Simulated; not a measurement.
# LaSi2Hg2, a composed functional: a self-consistent calculation at fixed positions

Program: an electronic-structure code (development build), plane waves with its own PAW datasets. The cell is a known structure type with other elements put in, then strained and with its atoms displaced. It was generated, and needn't be a real material.

## Input

Lengths are in Å, energies in eV and positions fractional. Keys for the starting density, mixing and convergence are left out.

```yaml
crystal:
  lattice:
    - [0.004914, 4.489779, -0.000867]
    - [4.482898, 0.004914, -0.004194]
    - [2.248828, 2.248364, -5.299482]
  atoms:
    - { symbol: La, position: [0.007174, 0.00151, 0.95542] }
    - { symbol: Si, position: [0.382845, 0.421495, 0.221012] }
    - { symbol: Si, position: [0.628403, 0.663463, 0.753012] }
    - { symbol: Hg, position: [0.691335, 0.248188, 0.500175] }
    - { symbol: Hg, position: [0.240978, 0.734782, 0.495213] }
kpoints:
  mp_grid: { grid: [4, 4, 4], shift: [0.0, 0.5, 0.5] }
magnetization:
  spin_polarized: false
scf:
  occupations: { method: fermi_dirac }
  lower_state_search: "off"
hamiltonian:
  pseudopotentials: { kind: paw }
  xc: { exchange: b88, correlation: lda }
basis:
  ecutwfc: 420
```

## Result

- Free energy: -35544.0501 eV per cell, -7108.8100 eV per atom (its zero depends on the PAW datasets)
- Energy extrapolated to zero smearing: -35544.0004 eV per cell
- Valence electrons: 59
- k-points at the start of the run: 32
- Spin: not polarised

Electrons near each atom are the smooth valence density's integral over a sphere (radii in Å: La 1.40, Si 1.40, Hg 1.40). The spheres may overlap, only waves up to 11 Å⁻¹ are summed, and the values aren't ionic charges.

| Atom | Electrons |
|---|---|
| La 1 | 8.25 |
| Si 2 | 3.46 |
| Si 3 | 3.51 |
| Hg 4 | 18.90 |
| Hg 5 | 18.88 |

Long-wave Fourier components of the smooth valence density, as its integral over the cell times exp(-iG·r), in electrons:

| h k l | d, Å | Re | Im |
|---|---|---|---|
| 0 0 1 | 5.297 | -26.0 | 1.68 |
| 1 0 1 | 4.134 | 6.91 | 2.27 |
| 1 0 0 | 4.133 | -1.56 | -1.20 |
| 0 1 1 | 4.131 | 4.53 | 2.41 |
| 0 1 0 | 4.126 | 1.91 | 0.70 |
| 1 1 1 | 3.176 | -18.4 | -6.82 |
| 1 -1 0 | 3.169 | -18.5 | -3.66 |
| 0 1 2 | 2.776 | 2.22 | 1.63 |
| 1 0 2 | 2.776 | 1.16 | 1.19 |
| 1 0 -1 | 2.775 | 8.27 | -0.44 |
| 0 1 -1 | 2.772 | 4.94 | -1.31 |
| 1 1 2 | 2.726 | 25.1 | 8.26 |
| 1 1 0 | 2.722 | 25.4 | 5.80 |
| 1 -1 -1 | 2.721 | 25.5 | 2.21 |

This state isn't known to be the ground state.
